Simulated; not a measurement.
# Ir2Mg6, BLYP: a self-consistent calculation at fixed positions

Program: an electronic-structure code (development build), plane waves with its own PAW datasets. The cell is a crystal's, with a point defect. It was generated, and needn't be a real material.

## Input

Lengths are in Å, energies in eV and positions fractional. Keys for the starting density, mixing and convergence are left out.

```yaml
crystal:
  lattice:
    - [4.72862, 0.02309, 0.041847]
    - [-2.344314, 4.079465, -0.020804]
    - [0.0757, 0.000249, 8.30888]
  atoms:
    - { symbol: Ir, position: [0.315526, 0.694164, 0.58764] }
    - { symbol: Mg, position: [0.689665, 0.334208, 0.087835] }
    - { symbol: Mg, position: [0.330278, 0.674622, 0.904494] }
    - { symbol: Mg, position: [0.668007, 0.341592, 0.430518] }
    - { symbol: Mg, position: [0.988256, 0.951891, 0.253787] }
    - { symbol: Mg, position: [0.008043, 0.010355, 0.744411] }
    - { symbol: Ir, position: [0.317129, 0.642749, 0.263374] }
    - { symbol: Mg, position: [0.648977, 0.329715, 0.751203] }
kpoints:
  mp_grid: { grid: [5, 5, 2], shift: [0.0, 0.0, 0.5] }
magnetization:
  spin_polarized: false
scf:
  occupations: { method: fermi_dirac }
  lower_state_search: "off"
hamiltonian:
  pseudopotentials: { kind: paw }
  xc: blyp
basis:
  ecutwfc: 420
```

## Result

- Free energy: -35483.9504 eV per cell, -4435.4938 eV per atom (its zero depends on the PAW datasets)
- Energy extrapolated to zero smearing: -35483.8800 eV per cell
- Valence electrons: 94
- k-points at the start of the run: 25
- Spin: not polarised

Electrons near each atom are the smooth valence density's integral over a sphere (radii in Å: Ir 1.40, Mg 1.40). The spheres may overlap, only waves up to 11 Å⁻¹ are summed, and the values aren't ionic charges.

| Atom | Electrons |
|---|---|
| Ir 1 | 15.82 |
| Mg 2 | 8.96 |
| Mg 3 | 9.07 |
| Mg 4 | 8.96 |
| Mg 5 | 9.06 |
| Mg 6 | 9.00 |
| Ir 7 | 15.87 |
| Mg 8 | 9.15 |

Long-wave Fourier components of the smooth valence density, as its integral over the cell times exp(-iG·r), in electrons:

| h k l | d, Å | Re | Im |
|---|---|---|---|
| 0 0 1 | 8.308 | -8.05 | -1.69 |
| 0 0 2 | 4.154 | -19.4 | -2.96 |
| 1 0 0 | 4.111 | -9.91 | -9.27 |
| 0 1 0 | 4.091 | -12.6 | 10.2 |
| 1 -1 0 | 4.076 | -15.8 | 4.28 |
| 1 0 1 | 3.708 | 1.94 | 3.39 |
| 1 -1 1 | 3.682 | 4.54 | -2.17 |
| 0 1 -1 | 3.670 | -1.73 | -8.14 |
| 0 1 1 | 3.670 | 3.97 | -0.77 |
| 1 0 -1 | 3.662 | 1.73 | 5.89 |
| 1 -1 -1 | 3.637 | 1.21 | -0.84 |
| 1 0 2 | 2.945 | -12.1 | 2.71 |
| 1 -1 2 | 2.932 | -15.9 | 1.02 |
| 0 1 -2 | 2.915 | -11.2 | -2.13 |

This state isn't known to be the ground state.
